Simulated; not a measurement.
# La3Rh3Tl3, PBE: a self-consistent calculation at fixed positions

Program: an electronic-structure code (development build), plane waves with its own PAW datasets. The cell is a known structure type with other elements put in, then strained and with its atoms displaced. It was generated, and needn't be a real material.

## Input

Lengths are in Å, energies in eV and positions fractional. Keys for the starting density, mixing and convergence are left out.

```yaml
crystal:
  lattice:
    - [7.833636, 0.120118, -0.278214]
    - [-3.812792, 6.983036, 0.130683]
    - [-0.137267, -0.004799, 3.861186]
  atoms:
    - { symbol: La, position: [0.574822, 0.006777, 0.522099] }
    - { symbol: La, position: [0.416636, 0.406146, 0.544297] }
    - { symbol: La, position: [0.000703, 0.605008, 0.553429] }
    - { symbol: Rh, position: [0.985819, 0.996992, 0.537946] }
    - { symbol: Tl, position: [0.258843, 0.007142, 0.013786] }
    - { symbol: Tl, position: [0.787125, 0.779326, 0.017451] }
    - { symbol: Tl, position: [0.996691, 0.243458, 0.984005] }
    - { symbol: Rh, position: [0.320744, 0.659536, 0.990089] }
    - { symbol: Rh, position: [0.673659, 0.325659, 0.928064] }
kpoints:
  mp_grid: { grid: [3, 3, 5], shift: [0.5, 0.0, 0.5] }
magnetization:
  spin_polarized: false
scf:
  occupations: { method: fermi_dirac }
  lower_state_search: "off"
hamiltonian:
  pseudopotentials: { kind: paw }
  xc: pbe
basis:
  ecutwfc: 420
```

## Result

- Free energy: -72295.1331 eV per cell, -8032.7926 eV per atom (its zero depends on the PAW datasets)
- Energy extrapolated to zero smearing: -72295.0297 eV per cell
- Valence electrons: 123
- k-points at the start of the run: 23
- Spin: not polarised

Electrons near each atom are the smooth valence density's integral over a sphere (radii in Å: La 1.40, Rh 1.40, Tl 1.40). The spheres may overlap, only waves up to 11 Å⁻¹ are summed, and the values aren't ionic charges.

| Atom | Electrons |
|---|---|
| La 1 | 8.31 |
| La 2 | 8.28 |
| La 3 | 8.32 |
| Rh 4 | 16.45 |
| Tl 5 | 11.48 |
| Tl 6 | 11.52 |
| Tl 7 | 11.46 |
| Rh 8 | 16.18 |
| Rh 9 | 16.30 |

Long-wave Fourier components of the smooth valence density, as its integral over the cell times exp(-iG·r), in electrons:

| h k l | d, Å | Re | Im |
|---|---|---|---|
| 0 1 0 | 7.041 | 8.47 | -0.99 |
| 1 0 0 | 6.923 | 8.27 | 0.61 |
| 1 -1 0 | 6.749 | 3.48 | -1.25 |
| 1 1 0 | 4.078 | 23.3 | 0.99 |
| 1 -2 0 | 3.972 | 22.9 | -6.88 |
| 2 -1 0 | 3.908 | 25.9 | 8.97 |
| 0 0 1 | 3.854 | 21.1 | 12.9 |
| 0 2 0 | 3.520 | 0.68 | 0.17 |
| 1 0 -1 | 3.462 | -4.92 | -2.74 |
| 2 0 0 | 3.461 | 0.69 | 6.65 |
| 1 -1 -1 | 3.438 | -15.5 | 3.28 |
| 0 1 -1 | 3.382 | -15.9 | 2.26 |
| 0 1 1 | 3.379 | -5.26 | -2.71 |
| 2 -2 0 | 3.374 | 3.93 | 2.29 |

This state isn't known to be the ground state.
